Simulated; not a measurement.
# La4Hg4, a composed functional: a self-consistent calculation at fixed positions

Program: an electronic-structure code (development build), plane waves with its own PAW datasets. The cell is a slab in vacuum. It was generated, and needn't be a real material.

## Input

Lengths are in Å, energies in eV and positions fractional. Keys for the starting density, mixing and convergence are left out.

```yaml
crystal:
  lattice:
    - [6.962908, 0.0, 0.0]
    - [-2.71232, -6.402608, 0.0]
    - [0.0, 0.0, 13.329931]
  atoms:
    - { symbol: La, position: [0.624198, 0.383041, 0.121592] }
    - { symbol: La, position: [0.303795, 0.627663, 0.317415] }
    - { symbol: Hg, position: [0.106275, 0.310507, 0.088851] }
    - { symbol: Hg, position: [0.887504, 0.63202, 0.339835] }
    - { symbol: Hg, position: [0.324249, 0.15397, 0.319431] }
    - { symbol: Hg, position: [0.68341, 0.836196, 0.144736] }
    - { symbol: La, position: [0.159376, 0.797014, 0.087307] }
    - { symbol: La, position: [0.764643, 0.171171, 0.315504] }
kpoints:
  mp_grid: { grid: [3, 3, 1], shift: [0.0, 0.0, 0.0] }
magnetization:
  spin_polarized: false
scf:
  occupations: { method: fermi_dirac }
  lower_state_search: "off"
hamiltonian:
  pseudopotentials: { kind: paw }
  xc: { exchange: { b88: 0.42, slater: 0.58 }, correlation: vwn5 }
basis:
  ecutwfc: 420
```

## Result

- Free energy: -79559.7887 eV per cell, -9944.9736 eV per atom (its zero depends on the PAW datasets)
- Energy extrapolated to zero smearing: -79559.5671 eV per cell
- Valence electrons: 124
- k-points at the start of the run: 5
- Spin: not polarised

Electrons near each atom are the smooth valence density's integral over a sphere (radii in Å: La 1.40, Hg 1.40). The spheres may overlap, only waves up to 11 Å⁻¹ are summed, and the values aren't ionic charges.

| Atom | Electrons |
|---|---|
| La 1 | 8.22 |
| La 2 | 8.20 |
| Hg 3 | 18.55 |
| Hg 4 | 18.63 |
| Hg 5 | 18.60 |
| Hg 6 | 18.63 |
| La 7 | 8.15 |
| La 8 | 8.25 |

Long-wave Fourier components of the smooth valence density, as its integral over the cell times exp(-iG·r), in electrons:

| h k l | d, Å | Re | Im |
|---|---|---|---|
| 0 0 1 | 13.330 | 17.7 | -91.3 |
| 0 0 2 | 6.665 | -23.4 | -7.29 |
| 1 0 0 | 6.411 | 8.97 | 0.25 |
| 0 1 0 | 6.403 | -5.07 | -1.89 |
| 1 -1 0 | 5.801 | 7.92 | -4.25 |
| 1 0 1 | 5.778 | 6.94 | -2.85 |
| 1 0 -1 | 5.778 | 0.74 | 1.79 |
| 0 1 1 | 5.771 | 0.73 | -0.54 |
| 0 1 -1 | 5.771 | 0.42 | -4.18 |
| 1 -1 1 | 5.319 | 0.40 | 17.6 |
| 1 -1 -1 | 5.319 | 13.6 | 29.5 |
| 1 0 2 | 4.621 | 15.8 | -5.12 |
| 1 0 -2 | 4.621 | 2.85 | -6.85 |
| 0 1 2 | 4.617 | -2.85 | -6.40 |

This state isn't known to be the ground state.
